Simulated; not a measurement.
# Si2Cu2Ti2, PBEsol: a self-consistent calculation at fixed positions

Program: an electronic-structure code (development build), plane waves with its own PAW datasets. The cell is a known structure type with other elements put in, then strained and with its atoms displaced. It was generated, and needn't be a real material.

## Input

Lengths are in Å, energies in eV and positions fractional. Keys for the starting density, mixing and convergence are left out.

```yaml
crystal:
  lattice:
    - [1.986567, 3.367339, 0.035935]
    - [-1.966289, 3.355632, 0.031265]
    - [0.00796, 0.066135, 6.524011]
  atoms:
    - { symbol: Si, position: [0.359789, 0.299109, 0.738731] }
    - { symbol: Si, position: [0.62665, 0.656228, 0.236854] }
    - { symbol: Cu, position: [0.364953, 0.347932, 0.260559] }
    - { symbol: Cu, position: [0.71389, 0.655492, 0.759521] }
    - { symbol: Ti, position: [0.982152, 0.016147, 0.997717] }
    - { symbol: Ti, position: [0.014368, 0.995322, 0.481393] }
kpoints:
  mp_grid: { grid: [5, 5, 3], shift: [0.5, 0.0, 0.0] }
magnetization:
  spin_polarized: false
scf:
  occupations: { method: methfessel_paxton, width: 0.0103 }
  lower_state_search: "off"
hamiltonian:
  pseudopotentials: { kind: paw }
  xc: pbesol
basis:
  ecutwfc: 420
```

## Result

- Free energy: -19370.1199 eV per cell, -3228.3533 eV per atom (its zero depends on the PAW datasets)
- Energy extrapolated to zero smearing: -19370.1199 eV per cell
- Valence electrons: 70
- k-points at the start of the run: 38
- Spin: not polarised

Electrons near each atom are the smooth valence density's integral over a sphere (radii in Å: Si 1.40, Cu 1.40, Ti 1.40). The spheres may overlap, only waves up to 11 Å⁻¹ are summed, and the values aren't ionic charges.

| Atom | Electrons |
|---|---|
| Si 1 | 3.70 |
| Si 2 | 4.14 |
| Cu 3 | 19.22 |
| Cu 4 | 19.07 |
| Ti 5 | 10.87 |
| Ti 6 | 10.86 |

Long-wave Fourier components of the smooth valence density, as its integral over the cell times exp(-iG·r), in electrons:

| h k l | d, Å | Re | Im |
|---|---|---|---|
| 0 0 1 | 6.523 | -0.01 | -1.08 |
| 1 0 0 | 3.416 | 0.28 | 3.56 |
| 0 1 0 | 3.398 | -2.81 | -0.57 |
| 1 1 0 | 3.361 | 0.87 | 3.08 |
| 0 0 2 | 3.261 | -17.4 | 5.42 |
| 1 0 1 | 3.042 | -23.2 | 8.94 |
| 0 1 1 | 3.024 | -21.9 | 0.50 |
| 1 1 1 | 3.012 | 22.5 | -8.98 |
| 1 0 -1 | 3.011 | 24.0 | -2.53 |
| 0 1 -1 | 3.004 | 22.0 | 0.87 |
| 1 1 -1 | 2.963 | -22.9 | 6.52 |
| 1 0 2 | 2.374 | 23.1 | -2.57 |
| 1 1 2 | 2.365 | 22.7 | -3.14 |
| 0 1 2 | 2.363 | 26.2 | -0.81 |

This state isn't known to be the ground state.
